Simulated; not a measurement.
# I2Ce6H4, r2SCAN: a self-consistent calculation at fixed positions

Program: an electronic-structure code (development build), plane waves with its own PAW datasets. The cell is a slab in vacuum. It was generated, and needn't be a real material.

## Input

Lengths are in Å, energies in eV and positions fractional. Keys for the starting density, mixing and convergence are left out.

```yaml
crystal:
  lattice:
    - [7.981862, 0.0, 0.0]
    - [0.076389, 5.746691, 0.0]
    - [0.0, 0.0, 15.105672]
  atoms:
    - { symbol: I, position: [0.202962, 0.753975, 0.167745] }
    - { symbol: I, position: [0.482976, 0.206406, 0.493383] }
    - { symbol: Ce, position: [0.704346, 0.74619, 0.378279] }
    - { symbol: Ce, position: [0.95455, 0.235558, 0.270145] }
    - { symbol: Ce, position: [0.751396, 0.785662, 0.124989] }
    - { symbol: Ce, position: [0.156746, 0.267034, 0.01388] }
    - { symbol: Ce, position: [0.466104, 0.255098, 0.231279] }
    - { symbol: Ce, position: [0.21143, 0.717651, 0.43082] }
    - { symbol: H, position: [0.937567, 0.95663, 0.397281] }
    - { symbol: H, position: [0.725671, 0.469658, 0.249185] }
    - { symbol: H, position: [0.716482, 0.000867, 0.240587] }
    - { symbol: H, position: [0.963107, 0.496292, 0.412814] }
kpoints:
  mp_grid: { grid: [3, 3, 1], shift: [0.5, 0.5, 0.0] }
magnetization:
  spin_polarized: false
scf:
  occupations: { method: fermi_dirac, width: 0.0177 }
  lower_state_search: standard
hamiltonian:
  pseudopotentials: { kind: paw }
  xc: r2scan
basis:
  ecutwfc: 500
```

## Result

- Free energy: -54654.2918 eV per cell, -4554.5243 eV per atom (its zero depends on the PAW datasets)
- Energy extrapolated to zero smearing: -54654.2473 eV per cell
- Valence electrons: 110
- k-points at the start of the run: 5
- Spin: not polarised

Electrons near each atom are the smooth valence density's integral over a sphere (radii in Å: I 1.40, Ce 1.40, H 0.66). The spheres may overlap, only waves up to 11 Å⁻¹ are summed, and the values aren't ionic charges.

| Atom | Electrons |
|---|---|
| I 1 | 15.03 |
| I 2 | 15.06 |
| Ce 3 | 9.23 |
| Ce 4 | 9.22 |
| Ce 5 | 9.24 |
| Ce 6 | 9.20 |
| Ce 7 | 9.21 |
| Ce 8 | 9.22 |
| H 9 | 0.65 |
| H 10 | 0.66 |
| H 11 | 0.68 |
| H 12 | 0.63 |

Long-wave Fourier components of the smooth valence density, as its integral over the cell times exp(-iG·r), in electrons:

| h k l | d, Å | Re | Im |
|---|---|---|---|
| 0 0 1 | 15.106 | -9.18 | -63.0 |
| 1 0 0 | 7.981 | -4.43 | -11.5 |
| 0 0 2 | 7.553 | 3.23 | -4.29 |
| 1 0 1 | 7.057 | 17.7 | -9.30 |
| 1 0 -1 | 7.057 | 20.1 | -2.47 |
| 0 1 0 | 5.747 | 3.89 | -0.17 |
| 1 0 2 | 5.486 | -16.7 | -9.68 |
| 1 0 -2 | 5.486 | -1.57 | -8.02 |
| 0 1 1 | 5.371 | 7.74 | 3.05 |
| 0 1 -1 | 5.371 | -10.8 | 5.86 |
| 0 0 3 | 5.035 | -21.6 | -8.31 |
| 1 1 0 | 4.693 | -5.14 | 16.3 |
| 1 -1 0 | 4.634 | -1.87 | -9.36 |
| 0 1 2 | 4.573 | 5.75 | -10.3 |

This state isn't known to be the ground state.
